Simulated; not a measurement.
# Co4Pd4Eu4, PBE: a self-consistent calculation at fixed positions

Program: an electronic-structure code (development build), plane waves with its own PAW datasets. The cell is a known structure type with other elements put in, then strained and with its atoms displaced. It was generated, and needn't be a real material.

## Input

Lengths are in Å, energies in eV and positions fractional. Keys for the starting density, mixing and convergence are left out.

```yaml
crystal:
  lattice:
    - [7.455592, 0.044118, 0.021354]
    - [0.025766, 4.326453, 0.010171]
    - [0.024539, 0.020013, 8.432813]
  atoms:
    - { symbol: Co, position: [0.135786, 0.273198, 0.066446] }
    - { symbol: Co, position: [0.373978, 0.726135, 0.558855] }
    - { symbol: Co, position: [0.644858, 0.285004, 0.421029] }
    - { symbol: Co, position: [0.858763, 0.703675, 0.932738] }
    - { symbol: Pd, position: [0.273082, 0.252256, 0.395496] }
    - { symbol: Pd, position: [0.195182, 0.72791, 0.867061] }
    - { symbol: Pd, position: [0.774878, 0.268638, 0.114146] }
    - { symbol: Pd, position: [0.732503, 0.751205, 0.602778] }
    - { symbol: Eu, position: [0.016081, 0.255784, 0.648542] }
    - { symbol: Eu, position: [0.467085, 0.783463, 0.161376] }
    - { symbol: Eu, position: [0.544257, 0.2579, 0.838233] }
    - { symbol: Eu, position: [0.963603, 0.741849, 0.334167] }
kpoints:
  mp_grid: { grid: [3, 4, 2], shift: [0.0, 0.5, 0.0] }
magnetization:
  spin_polarized: false
scf:
  occupations: { method: fermi_dirac }
  lower_state_search: "off"
hamiltonian:
  pseudopotentials: { kind: paw }
  xc: pbe
basis:
  ecutwfc: 420
```

## Result

- Free energy: -83434.4866 eV per cell, -6952.8739 eV per atom (its zero depends on the PAW datasets)
- Energy extrapolated to zero smearing: -83432.4755 eV per cell
- Valence electrons: 208
- k-points at the start of the run: 12
- Spin: not polarised

Electrons near each atom are the smooth valence density's integral over a sphere (radii in Å: Co 1.39, Pd 1.40, Eu 1.40). The spheres may overlap, only waves up to 11 Å⁻¹ are summed, and the values aren't ionic charges.

| Atom | Electrons |
|---|---|
| Co 1 | 16.14 |
| Co 2 | 16.17 |
| Co 3 | 16.21 |
| Co 4 | 16.26 |
| Pd 5 | 17.21 |
| Pd 6 | 17.18 |
| Pd 7 | 17.25 |
| Pd 8 | 17.25 |
| Eu 9 | 14.72 |
| Eu 10 | 14.63 |
| Eu 11 | 14.69 |
| Eu 12 | 14.71 |

Long-wave Fourier components of the smooth valence density, as its integral over the cell times exp(-iG·r), in electrons:

| h k l | d, Å | Re | Im |
|---|---|---|---|
| 0 0 1 | 8.433 | -3.29 | -1.42 |
| 1 0 0 | 7.455 | 4.02 | 5.42 |
| 1 0 1 | 5.601 | 16.5 | 3.95 |
| 1 0 -1 | 5.569 | 15.3 | -1.60 |
| 0 1 0 | 4.326 | -14.6 | -0.59 |
| 0 0 2 | 4.216 | 25.5 | 1.55 |
| 0 1 1 | 3.857 | -21.3 | -4.30 |
| 0 1 -1 | 3.842 | 17.8 | 1.07 |
| 1 1 0 | 3.761 | -3.64 | -2.01 |
| 2 0 0 | 3.728 | -16.4 | -1.96 |
| 1 -1 0 | 3.723 | -4.67 | -3.46 |
| 1 0 2 | 3.679 | 11.6 | 1.17 |
| 1 0 -2 | 3.661 | -11.4 | 0.65 |
| 1 1 1 | 3.444 | -5.46 | 4.37 |

This state isn't known to be the ground state.
